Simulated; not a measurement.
# Tl2Ba3Cl2O5, PBE: a self-consistent calculation at fixed positions

Program: an electronic-structure code (development build), plane waves with its own PAW datasets. The cell matches entry 1001756 of the Crystallography Open Database, at 1.002 times its volume per atom.

## Input

Lengths are in Å, energies in eV and positions fractional. Keys for the starting density, mixing and convergence are left out.

```yaml
crystal:
  lattice:
    - [0.0, 4.352394, 0.0]
    - [4.352394, 0.0, 0.0]
    - [2.176197, 2.176197, -12.690772]
  atoms:
    - { symbol: Tl, position: [0.5828, 0.5828, 0.8344] }
    - { symbol: Tl, position: [0.4172, 0.4172, 0.1656] }
    - { symbol: Ba, position: [0.0, 0.0, 0.0] }
    - { symbol: Ba, position: [0.1643, 0.1643, 0.6714] }
    - { symbol: Ba, position: [0.8357, 0.8357, 0.3286] }
    - { symbol: Cl, position: [0.7095, 0.7095, 0.581] }
    - { symbol: Cl, position: [0.2905, 0.2905, 0.419] }
    - { symbol: O, position: [0.5, 0.5, 0.0] }
    - { symbol: O, position: [0.5907, 0.0907, 0.8186] }
    - { symbol: O, position: [0.0907, 0.5907, 0.8186] }
    - { symbol: O, position: [0.4093, 0.9093, 0.1814] }
    - { symbol: O, position: [0.9093, 0.4093, 0.1814] }
kpoints:
  mp_grid: { grid: [4, 4, 2], shift: [0.5, 0.5, 0.0] }
magnetization:
  spin_polarized: false
scf:
  occupations: { method: fermi_dirac }
  lower_state_search: "off"
hamiltonian:
  pseudopotentials: { kind: paw }
  xc: pbe
basis:
  ecutwfc: 420
```

## Result

- Free energy: -45741.9956 eV per cell, -3811.8330 eV per atom (its zero depends on the PAW datasets)
- Energy extrapolated to zero smearing: -45741.9875 eV per cell
- Valence electrons: 100
- k-points at the start of the run: 12
- Spin: not polarised

Electrons near each atom are the smooth valence density's integral over a sphere (radii in Å: Tl 1.40, Ba 1.40, Cl 1.28, O 0.95). The spheres may overlap, only waves up to 11 Å⁻¹ are summed, and the values aren't ionic charges.

| Atom | Electrons |
|---|---|
| Tl 1 | 11.48 |
| Tl 2 | 11.48 |
| Ba 3 | 7.30 |
| Ba 4 | 7.35 |
| Ba 5 | 7.35 |
| Cl 6 | 6.23 |
| Cl 7 | 6.23 |
| O 8 | 5.65 |
| O 9 | 5.60 |
| O 10 | 5.60 |
| O 11 | 5.60 |
| O 12 | 5.60 |

Long-wave Fourier components of the smooth valence density, as its integral over the cell times exp(-iG·r), in electrons:

| h k l | d, Å | Re | Im |
|---|---|---|---|
| 0 0 1 | 12.691 | 17.2 | 0.00 |
| 0 0 2 | 6.345 | -14.3 | 0.00 |
| 0 1 0 | 4.290 | -12.4 | 0.00 |
| 0 1 1 | 4.290 | -12.4 | 0.00 |
| 1 0 0 | 4.290 | -12.4 | 0.00 |
| 1 0 1 | 4.290 | -12.4 | 0.00 |
| 0 0 3 | 4.230 | -17.3 | 0.00 |
| 0 1 2 | 3.870 | -3.86 | 0.00 |
| 0 1 -1 | 3.870 | -3.86 | 0.00 |
| 1 0 2 | 3.870 | -3.86 | 0.00 |
| 1 0 -1 | 3.870 | -3.86 | 0.00 |
| 0 1 3 | 3.304 | 7.93 | 0.00 |
| 0 1 -2 | 3.304 | 7.93 | 0.00 |
| 1 0 3 | 3.304 | 7.93 | 0.00 |

This state isn't known to be the ground state.
